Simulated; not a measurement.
# Th2Os4, r2SCAN with spin-orbit coupling: a self-consistent calculation at fixed positions

Program: an electronic-structure code (development build), plane waves with its own PAW datasets. The cell is a known structure type with other elements put in, at an estimated volume. It was generated, and needn't be a real material.

## Input

Lengths are in Å, energies in eV and positions fractional. Keys for the starting density, mixing and convergence are left out.

```yaml
crystal:
  lattice:
    - [0.0, 3.990362, 3.990362]
    - [3.990362, 0.0, 3.990362]
    - [3.990362, 3.990362, 0.0]
  atoms:
    - { symbol: Th, position: [0.0, 0.0, 0.0] }
    - { symbol: Th, position: [0.25, 0.25, 0.25] }
    - { symbol: Os, position: [0.625, 0.625, 0.625] }
    - { symbol: Os, position: [0.125, 0.625, 0.625] }
    - { symbol: Os, position: [0.625, 0.625, 0.125] }
    - { symbol: Os, position: [0.625, 0.125, 0.625] }
kpoints:
  mp_grid: { grid: [4, 4, 4], shift: [0.0, 0.0, 0.0] }
magnetization:
  noncollinear: true
  spin_orbit: true
scf:
  occupations: { method: methfessel_paxton, width: 0.0648 }
hamiltonian:
  pseudopotentials: { kind: paw_fr }
  xc: r2scan
basis:
  ecutwfc: 500
```

## Result

- Free energy: -71919.5167 eV per cell, -11986.5861 eV per atom (its zero depends on the PAW datasets)
- Energy extrapolated to zero smearing: -71919.5170 eV per cell
- Valence electrons: 88
- k-points at the start of the run: 8
- Spin: spinor wavefunctions, with every site's spin moment under 0.01 μB

Electrons near each atom are the smooth valence density's integral over a sphere (radii in Å: Th 1.40, Os 1.40). The spheres may overlap, only waves up to 11 Å⁻¹ are summed, and the values aren't ionic charges.

| Atom | Electrons |
|---|---|
| Th 1 | 8.53 |
| Th 2 | 8.53 |
| Os 3 | 14.72 |
| Os 4 | 14.72 |
| Os 5 | 14.72 |
| Os 6 | 14.72 |

Long-wave Fourier components of the smooth valence density, as its integral over the cell times exp(-iG·r), in electrons:

| h k l | d, Å | Re | Im |
|---|---|---|---|
| 0 0 1 | 4.608 | -10.5 | 10.5 |
| 0 1 0 | 4.608 | -10.5 | 10.5 |
| 1 0 0 | 4.608 | -10.5 | 10.5 |
| 1 1 1 | 4.608 | -10.5 | -10.5 |
| 0 1 -1 | 2.822 | 6.42 | 0.00 |
| 1 0 -1 | 2.822 | 6.42 | 0.00 |
| 1 1 2 | 2.822 | 6.42 | 0.00 |
| 1 2 1 | 2.822 | 6.42 | 0.00 |
| 1 -1 0 | 2.822 | 6.42 | 0.00 |
| 2 1 1 | 2.822 | 6.42 | 0.00 |
| 0 1 2 | 2.406 | 12.0 | 12.0 |
| 0 2 1 | 2.406 | 12.0 | 12.0 |
| 1 0 2 | 2.406 | 12.0 | 12.0 |
| 1 2 2 | 2.406 | 12.0 | -12.0 |

This state isn't known to be the ground state.
